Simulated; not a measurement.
# TeK2Cl6, a composed functional: a self-consistent calculation at fixed positions

Program: an electronic-structure code (development build), plane waves with its own PAW datasets. The cell matches entry 1010188 of the Crystallography Open Database, at 1.044 times its volume per atom.

## Input

Lengths are in Å, energies in eV and positions fractional. Keys for the starting density, mixing and convergence are left out.

```yaml
crystal:
  lattice:
    - [0.0, 7.272833, 0.0]
    - [7.272833, 0.0, 0.0]
    - [3.636416, 3.636416, -5.142714]
  atoms:
    - { symbol: Te, position: [0.0, 0.0, 0.0] }
    - { symbol: K, position: [0.25, 0.75, 0.5] }
    - { symbol: K, position: [0.75, 0.25, 0.5] }
    - { symbol: Cl, position: [0.25, 0.25, 0.5] }
    - { symbol: Cl, position: [0.75, 0.75, 0.5] }
    - { symbol: Cl, position: [0.251, 0.251, 0.0] }
    - { symbol: Cl, position: [0.251, 0.749, 0.0] }
    - { symbol: Cl, position: [0.749, 0.749, 0.0] }
    - { symbol: Cl, position: [0.749, 0.251, 0.0] }
kpoints:
  mp_grid: { grid: [3, 3, 4], shift: [0.5, 0.5, 0.5] }
magnetization:
  spin_polarized: false
scf:
  occupations: { method: fermi_dirac }
  lower_state_search: "off"
hamiltonian:
  pseudopotentials: { kind: paw }
  xc:
    exchange: { pbe: { weight: 1.0, kappa: 0.894, mu: 0.1169 } }
    correlation: pbe
basis:
  ecutwfc: 420
```

## Result

- Free energy: -16258.8615 eV per cell, -1806.5402 eV per atom (its zero depends on the PAW datasets)
- Energy extrapolated to zero smearing: -16258.8615 eV per cell
- Valence electrons: 76
- k-points at the start of the run: 12
- Spin: not polarised

Electrons near each atom are the smooth valence density's integral over a sphere (radii in Å: Te 1.40, K 1.40, Cl 1.28). The spheres may overlap, only waves up to 11 Å⁻¹ are summed, and the values aren't ionic charges.

| Atom | Electrons |
|---|---|
| Te 1 | 13.80 |
| K 2 | 7.77 |
| K 3 | 7.77 |
| Cl 4 | 6.15 |
| Cl 5 | 6.15 |
| Cl 6 | 6.15 |
| Cl 7 | 6.15 |
| Cl 8 | 6.15 |
| Cl 9 | 6.15 |

Long-wave Fourier components of the smooth valence density, as its integral over the cell times exp(-iG·r), in electrons:

| h k l | d, Å | Re | Im |
|---|---|---|---|
| 0 1 1 | 5.938 | 13.2 | 0.00 |
| 1 0 1 | 5.938 | 13.2 | 0.00 |
| 0 1 0 | 5.938 | 13.2 | 0.00 |
| 1 0 0 | 5.938 | 13.2 | 0.00 |
| 0 0 1 | 5.143 | 9.87 | 0.00 |
| 1 -1 0 | 5.143 | 9.87 | 0.00 |
| 1 1 1 | 5.143 | 9.87 | 0.00 |
| 1 1 2 | 3.636 | 13.4 | 0.00 |
| 1 -1 1 | 3.636 | 13.4 | 0.00 |
| 1 -1 -1 | 3.636 | 13.4 | 0.00 |
| 1 1 0 | 3.636 | 13.4 | 0.00 |
| 0 2 1 | 3.636 | 13.4 | 0.00 |
| 2 0 1 | 3.636 | 13.4 | 0.00 |
| 0 1 2 | 3.101 | 9.35 | 0.00 |

This state isn't known to be the ground state.
